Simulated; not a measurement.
# N4Ag4O12, PBE: a self-consistent calculation at fixed positions

Program: an electronic-structure code (development build), plane waves with its own PAW datasets. The cell is a slab in vacuum. It was generated, and needn't be a real material.

## Input

Lengths are in Å, energies in eV and positions fractional. Keys for the starting density, mixing and convergence are left out.

```yaml
crystal:
  lattice:
    - [6.10287, 0.0, 0.0]
    - [-2.05376, 4.862367, 0.0]
    - [0.0, 0.0, 23.766828]
  atoms:
    - { symbol: "N", position: [0.404034, 0.631344, 0.39075659] }
    - { symbol: "N", position: [0.631389, 0.252655, 0.56688531] }
    - { symbol: "N", position: [0.019626, 0.94268, 0.47821813] }
    - { symbol: "N", position: [0.225672, 0.555332, 0.65280129] }
    - { symbol: Ag, position: [0.026869, 0.954262, 0.35135063] }
    - { symbol: Ag, position: [0.226952, 0.547596, 0.52507896] }
    - { symbol: Ag, position: [0.629893, 0.245878, 0.43786273] }
    - { symbol: Ag, position: [0.845096, 0.88155, 0.61478349] }
    - { symbol: O, position: [0.470989, 0.731063, 0.43904995] }
    - { symbol: O, position: [0.689535, 0.350624, 0.61309057] }
    - { symbol: O, position: [0.379178, 0.799355, 0.35268604] }
    - { symbol: O, position: [0.583398, 0.40148, 0.53095477] }
    - { symbol: O, position: [0.402462, 0.398391, 0.37234799] }
    - { symbol: O, position: [0.609689, 0.995251, 0.55089804] }
    - { symbol: O, position: [0.973687, 0.753802, 0.44312568] }
    - { symbol: O, position: [0.191635, 0.35817, 0.61833091] }
    - { symbol: O, position: [0.001203, 0.179007, 0.46439766] }
    - { symbol: O, position: [0.223824, 0.783283, 0.6420259] }
    - { symbol: O, position: [0.876953, 0.306682, 0.34719871] }
    - { symbol: O, position: [0.079516, 0.915568, 0.52587016] }
kpoints:
  mp_grid: { grid: [3, 4, 1], shift: [0.0, 0.5, 0.0] }
magnetization:
  spin_polarized: false
scf:
  occupations: { method: fermi_dirac }
hamiltonian:
  pseudopotentials: { kind: paw }
  xc: pbe
basis:
  ecutwfc: 420
efield:
  axis: 3
  dipole_correction: true
  amplitude: 0.113
```

## Result

- Free energy: -38677.8073 eV per cell, -1933.8904 eV per atom (its zero depends on the PAW datasets)
- Energy extrapolated to zero smearing: -38677.6057 eV per cell
- Valence electrons: 168
- k-points at the start of the run: 6
- Spin: not polarised

Electrons near each atom are the smooth valence density's integral over a sphere (radii in Å: N 1.02, Ag 1.40, O 0.95). The spheres may overlap, only waves up to 11 Å⁻¹ are summed, and the values aren't ionic charges.

| Atom | Electrons |
|---|---|
| N 1 | 6.33 |
| N 2 | 6.52 |
| N 3 | 6.65 |
| N 4 | 5.93 |
| Ag 5 | 17.70 |
| Ag 6 | 17.81 |
| Ag 7 | 17.74 |
| Ag 8 | 17.76 |
| O 9 | 5.93 |
| O 10 | 6.03 |
| O 11 | 5.79 |
| O 12 | 5.93 |
| O 13 | 5.82 |
| O 14 | 5.74 |
| O 15 | 5.97 |
| O 16 | 5.85 |
| O 17 | 5.80 |
| O 18 | 5.91 |
| O 19 | 5.24 |
| O 20 | 6.05 |

Long-wave Fourier components of the smooth valence density, as the integral over the cell of the density times exp(-iG·r), in electrons:

| h k l | d, Å | Re | Im |
|---|---|---|---|
| 0 0 1 | 23.767 | -136 | -7.74 |
| 0 0 2 | 11.883 | 60.6 | 7.06 |
| 0 0 3 | 7.922 | 9.15 | 1.51 |
| 0 0 4 | 5.942 | -36.4 | -8.83 |
| 1 0 0 | 5.622 | 12.8 | -2.53 |
| 1 0 1 | 5.471 | -8.82 | 0.64 |
| 1 0 -1 | 5.471 | -4.06 | 0.59 |
| 1 0 2 | 5.082 | -2.98 | -1.26 |
| 1 0 -2 | 5.082 | -9.92 | 5.64 |
| 0 1 0 | 4.862 | 6.68 | 4.83 |
| 0 1 1 | 4.764 | -8.13 | -9.13 |
| 0 1 -1 | 4.764 | 3.30 | 6.51 |
| 0 0 5 | 4.753 | 19.9 | 6.50 |
| 1 -1 0 | 4.690 | 4.73 | 5.23 |

This state isn't known to be the ground state.
